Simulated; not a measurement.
# Si2ZrH2O6, BLYP: a self-consistent calculation at fixed positions

Program: an electronic-structure code (development build), plane waves with its own PAW datasets. The cell is a crystal's, with a point defect. It was generated, and needn't be a real material.

## Input

Lengths are in Å, energies in eV and positions fractional. Keys for the starting density, mixing and convergence are left out.

```yaml
crystal:
  lattice:
    - [5.361065, 0.018023, -0.016648]
    - [-2.664924, 4.834306, -0.02388]
    - [-0.017142, -0.038291, 5.263053]
  atoms:
    - { symbol: Si, position: [0.345657, 0.670957, 0.297224] }
    - { symbol: Si, position: [0.687468, 0.345188, 0.702472] }
    - { symbol: Zr, position: [0.998066, 0.000407, 0.999432] }
    - { symbol: H, position: [0.341264, 0.662872, 0.568632] }
    - { symbol: O, position: [0.670793, 0.343705, 0.438988] }
    - { symbol: O, position: [0.180974, 0.825161, 0.212116] }
    - { symbol: O, position: [0.167488, 0.35668, 0.222419] }
    - { symbol: O, position: [0.62798, 0.808918, 0.221866] }
    - { symbol: O, position: [0.827102, 0.19169, 0.785378] }
    - { symbol: O, position: [0.822207, 0.630681, 0.795989] }
    - { symbol: H, position: [0.357502, 0.193402, 0.778272] }
kpoints:
  mp_grid: { grid: [4, 4, 4], shift: [0.5, 0.5, 0.5] }
magnetization:
  spin_polarized: false
scf:
  occupations: { method: fermi_dirac }
  lower_state_search: "off"
hamiltonian:
  pseudopotentials: { kind: paw }
  xc: blyp
basis:
  ecutwfc: 420
```

## Result

- Free energy: -8923.6317 eV per cell, -811.2392 eV per atom (its zero depends on the PAW datasets)
- Energy extrapolated to zero smearing: -8923.5022 eV per cell
- Valence electrons: 58
- k-points at the start of the run: 32
- Spin: not polarised

Electrons near each atom are the smooth valence density's integral over a sphere (radii in Å: Si 1.40, Zr 1.40, H 0.66, O 0.95). The spheres may overlap, only waves up to 11 Å⁻¹ are summed, and the values aren't ionic charges.

| Atom | Electrons |
|---|---|
| Si 1 | 8.36 |
| Si 2 | 9.44 |
| Zr 3 | 10.25 |
| H 4 | 0.77 |
| O 5 | 5.82 |
| O 6 | 5.85 |
| O 7 | 5.81 |
| O 8 | 6.00 |
| O 9 | 5.96 |
| O 10 | 5.92 |
| H 11 | 0.76 |

Long-wave Fourier components of the smooth valence density, as its integral over the cell times exp(-iG·r), in electrons:

| h k l | d, Å | Re | Im |
|---|---|---|---|
| 0 0 1 | 5.263 | 7.65 | -6.44 |
| 0 1 0 | 4.843 | 2.30 | 0.06 |
| 1 0 0 | 4.703 | 8.76 | 7.64 |
| 1 -1 0 | 4.678 | 3.06 | 0.19 |
| 0 1 -1 | 3.588 | 2.70 | 5.64 |
| 0 1 1 | 3.539 | 17.3 | 2.75 |
| 1 0 -1 | 3.529 | 24.4 | -6.12 |
| 1 -1 1 | 3.498 | 16.3 | 2.07 |
| 1 -1 -1 | 3.494 | 2.49 | 4.84 |
| 1 0 1 | 3.486 | -2.25 | 1.37 |
| 1 1 0 | 2.774 | 7.30 | -3.35 |
| 1 -2 0 | 2.758 | 0.46 | 0.05 |
| 2 -1 0 | 2.680 | 6.74 | -1.24 |
| 0 0 2 | 2.631 | -11.8 | 1.89 |

This state isn't known to be the ground state.
